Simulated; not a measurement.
# BSn, r2SCAN: a self-consistent calculation at fixed positions

Program: an electronic-structure code (development build), plane waves with its own PAW datasets. The system is an isolated atom, molecule or cluster in a periodic box.

## Input

Lengths are in Å, energies in eV and positions fractional. Keys for the starting density, mixing and convergence are left out.

```yaml
crystal:
  lattice:
    - [12.58787, 0.0, 0.0]
    - [0.0, 11.652691, 0.0]
    - [0.0, 0.0, 10.776654]
  atoms:
    - { symbol: B, position: [0.615774, 0.89359, 0.023638] }
    - { symbol: Sn, position: [0.480672, 0.848403, 0.826576] }
kpoints:
  mp_grid: { grid: [1, 1, 1], shift: [0.0, 0.0, 0.0] }
magnetization:
  spin_polarized: false
scf:
  occupations: { method: gaussian, width: 0.0369 }
  lower_state_search: "off"
hamiltonian:
  pseudopotentials: { kind: paw }
  xc: r2scan
basis:
  ecutwfc: 500
```

## Result

- Free energy: -6186.6517 eV per cell, -3093.3259 eV per atom (its zero depends on the PAW datasets)
- Energy extrapolated to zero smearing: -6186.6403 eV per cell
- Valence electrons: 17
- k-points at the start of the run: 1
- Spin: not polarised

Electrons near each atom are the smooth valence density's integral over a sphere (radii in Å: B 1.15, Sn 1.40). The spheres may overlap, only waves up to 11 Å⁻¹ are summed, and the values aren't ionic charges.

| Atom | Electrons |
|---|---|
| B 1 | 1.94 |
| Sn 2 | 11.98 |

Long-wave Fourier components of the smooth valence density, as its integral over the cell times exp(-iG·r), in electrons:

| h k l | d, Å | Re | Im |
|---|---|---|---|
| 1 0 0 | 12.588 | -15.4 | 0.34 |
| 0 1 0 | 11.653 | 9.96 | 12.6 |
| 0 0 1 | 10.777 | 8.87 | 11.2 |
| 1 1 0 | 8.551 | -8.78 | -11.0 |
| 1 -1 0 | 8.551 | -9.06 | 12.1 |
| 1 0 1 | 8.186 | -5.96 | -9.69 |
| 1 0 -1 | 8.186 | -9.59 | 12.1 |
| 0 1 1 | 7.912 | -3.40 | 12.4 |
| 0 1 -1 | 7.912 | 14.3 | 0.24 |
| 1 1 1 | 6.699 | 4.40 | -9.32 |
| 1 1 -1 | 6.699 | -14.9 | -0.04 |
| 1 -1 1 | 6.699 | -11.6 | -0.65 |
| 1 -1 -1 | 6.699 | 3.37 | 13.9 |
| 2 0 0 | 6.294 | 11.9 | 0.47 |

This state isn't known to be the ground state.
